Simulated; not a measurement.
# Bi2F4, PBE: a self-consistent calculation at fixed positions

Program: an electronic-structure code (development build), plane waves with its own PAW datasets. The cell is a known structure type with other elements put in, then strained and with its atoms displaced. It was generated, and needn't be a real material.

## Input

Lengths are in Å, energies in eV and positions fractional. Keys for the starting density, mixing and convergence are left out.

```yaml
crystal:
  lattice:
    - [3.787465, -0.047484, -0.068548]
    - [-0.047484, 3.897022, 0.028047]
    - [-0.113773, 0.046551, 6.150676]
  atoms:
    - { symbol: Bi, position: [0.038946, 0.481295, 0.170735] }
    - { symbol: Bi, position: [0.516577, 0.112635, 0.797312] }
    - { symbol: F, position: [0.057306, 0.459182, 0.631203] }
    - { symbol: F, position: [0.586817, 0.996737, 0.338931] }
    - { symbol: F, position: [0.015367, 0.054348, 0.967707] }
    - { symbol: F, position: [0.513821, 0.457114, 0.019492] }
kpoints:
  mp_grid: { grid: [5, 5, 3], shift: [0.5, 0.0, 0.0] }
magnetization:
  spin_polarized: false
scf:
  occupations: { method: fermi_dirac }
  lower_state_search: "off"
hamiltonian:
  pseudopotentials: { kind: paw }
  xc: pbe
basis:
  ecutwfc: 420
```

## Result

- Free energy: -28020.9523 eV per cell, -4670.1587 eV per atom (its zero depends on the PAW datasets)
- Energy extrapolated to zero smearing: -28020.8980 eV per cell
- Valence electrons: 58
- k-points at the start of the run: 38
- Spin: not polarised

Electrons near each atom are the smooth valence density's integral over a sphere (radii in Å: Bi 1.40, F 0.96). The spheres may overlap, only waves up to 11 Å⁻¹ are summed, and the values aren't ionic charges.

| Atom | Electrons |
|---|---|
| Bi 1 | 12.89 |
| Bi 2 | 12.98 |
| F 3 | 6.64 |
| F 4 | 6.63 |
| F 5 | 6.85 |
| F 6 | 6.94 |

Long-wave Fourier components of the smooth valence density, as its integral over the cell times exp(-iG·r), in electrons:

| h k l | d, Å | Re | Im |
|---|---|---|---|
| 0 0 1 | 6.147 | 14.3 | 0.73 |
| 0 1 0 | 3.896 | -2.23 | -12.4 |
| 1 0 0 | 3.785 | 0.26 | -0.36 |
| 0 1 1 | 3.312 | 4.16 | 2.05 |
| 1 0 -1 | 3.276 | -1.09 | 4.58 |
| 0 1 -1 | 3.270 | -7.31 | -10.7 |
| 1 0 1 | 3.172 | 1.87 | -6.21 |
| 0 0 2 | 3.074 | -3.55 | -1.86 |
| 1 -1 0 | 2.748 | -11.5 | 3.79 |
| 1 1 0 | 2.682 | -11.7 | 7.76 |
| 1 -1 -1 | 2.544 | 4.43 | -5.06 |
| 1 -1 1 | 2.476 | 14.6 | -2.69 |
| 1 1 -1 | 2.473 | 11.6 | -2.74 |
| 1 1 1 | 2.444 | 8.82 | 0.60 |

This state isn't known to be the ground state.
